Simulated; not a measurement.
# Ru4Se8, RPBE: a self-consistent calculation at fixed positions

Program: an electronic-structure code (development build), plane waves with its own PAW datasets. The cell is disordered. It was generated, and needn't be a real material.

## Input

Lengths are in Å, energies in eV and positions fractional. Keys for the starting density, mixing and convergence are left out.

```yaml
crystal:
  lattice:
    - [5.943597, -0.400678, 0.754437]
    - [0.329304, 5.463718, -0.059709]
    - [-0.012401, -0.629265, 6.897784]
  atoms:
    - { symbol: Ru, position: [0.933048, 0.498187, 0.289848] }
    - { symbol: Ru, position: [0.650563, 0.498643, 0.662259] }
    - { symbol: Ru, position: [0.473771, 0.997437, 0.70276] }
    - { symbol: Ru, position: [0.675541, 0.18369, 0.039482] }
    - { symbol: Se, position: [0.195089, 0.600216, 0.716036] }
    - { symbol: Se, position: [0.433576, 0.689038, 0.378014] }
    - { symbol: Se, position: [0.396439, 0.56503, 0.017924] }
    - { symbol: Se, position: [0.392634, 0.228946, 0.387636] }
    - { symbol: Se, position: [0.761362, 0.989319, 0.366322] }
    - { symbol: Se, position: [0.01568, 0.190972, 0.604225] }
    - { symbol: Se, position: [0.160518, 0.915906, 0.20371] }
    - { symbol: Se, position: [0.127361, 0.213738, 0.94948] }
kpoints:
  mp_grid: { grid: [3, 4, 3], shift: [0.0, 0.5, 0.0] }
magnetization:
  spin_polarized: false
scf:
  occupations: { method: cold, width: 0.0159 }
  lower_state_search: "off"
hamiltonian:
  pseudopotentials: { kind: paw }
  xc: rpbe
basis:
  ecutwfc: 420
```

## Result

- Free energy: -67331.4724 eV per cell, -5610.9560 eV per atom (its zero depends on the PAW datasets)
- Energy extrapolated to zero smearing: -67331.4724 eV per cell
- Valence electrons: 192
- k-points at the start of the run: 18
- Spin: not polarised

Electrons near each atom are the smooth valence density's integral over a sphere (radii in Å: Ru 1.40, Se 1.40). The spheres may overlap, only waves up to 11 Å⁻¹ are summed, and the values aren't ionic charges.

| Atom | Electrons |
|---|---|
| Ru 1 | 14.80 |
| Ru 2 | 14.84 |
| Ru 3 | 14.93 |
| Ru 4 | 14.82 |
| Se 5 | 15.06 |
| Se 6 | 15.22 |
| Se 7 | 15.13 |
| Se 8 | 15.19 |
| Se 9 | 15.17 |
| Se 10 | 15.10 |
| Se 11 | 15.23 |
| Se 12 | 15.11 |

Long-wave Fourier components of the smooth valence density, as its integral over the cell times exp(-iG·r), in electrons:

| h k l | d, Å | Re | Im |
|---|---|---|---|
| 0 0 1 | 6.833 | -14.8 | -9.81 |
| 1 0 0 | 5.954 | -13.4 | -19.0 |
| 0 1 0 | 5.446 | -1.39 | -18.1 |
| 1 0 1 | 4.807 | 10.2 | -14.6 |
| 0 1 -1 | 4.486 | -11.4 | 3.66 |
| 1 0 -1 | 4.226 | -2.03 | -6.27 |
| 0 1 1 | 4.062 | 5.10 | -18.1 |
| 1 1 0 | 4.028 | 15.6 | -8.43 |
| 1 -1 0 | 4.009 | -7.24 | 20.5 |
| 1 -1 1 | 3.731 | -10.6 | -1.61 |
| 1 1 1 | 3.489 | 23.7 | -0.66 |
| 1 1 -1 | 3.451 | 4.97 | 10.0 |
| 0 0 2 | 3.416 | -9.28 | 0.97 |
| 1 -1 -1 | 3.237 | 9.28 | 1.50 |

This state isn't known to be the ground state.
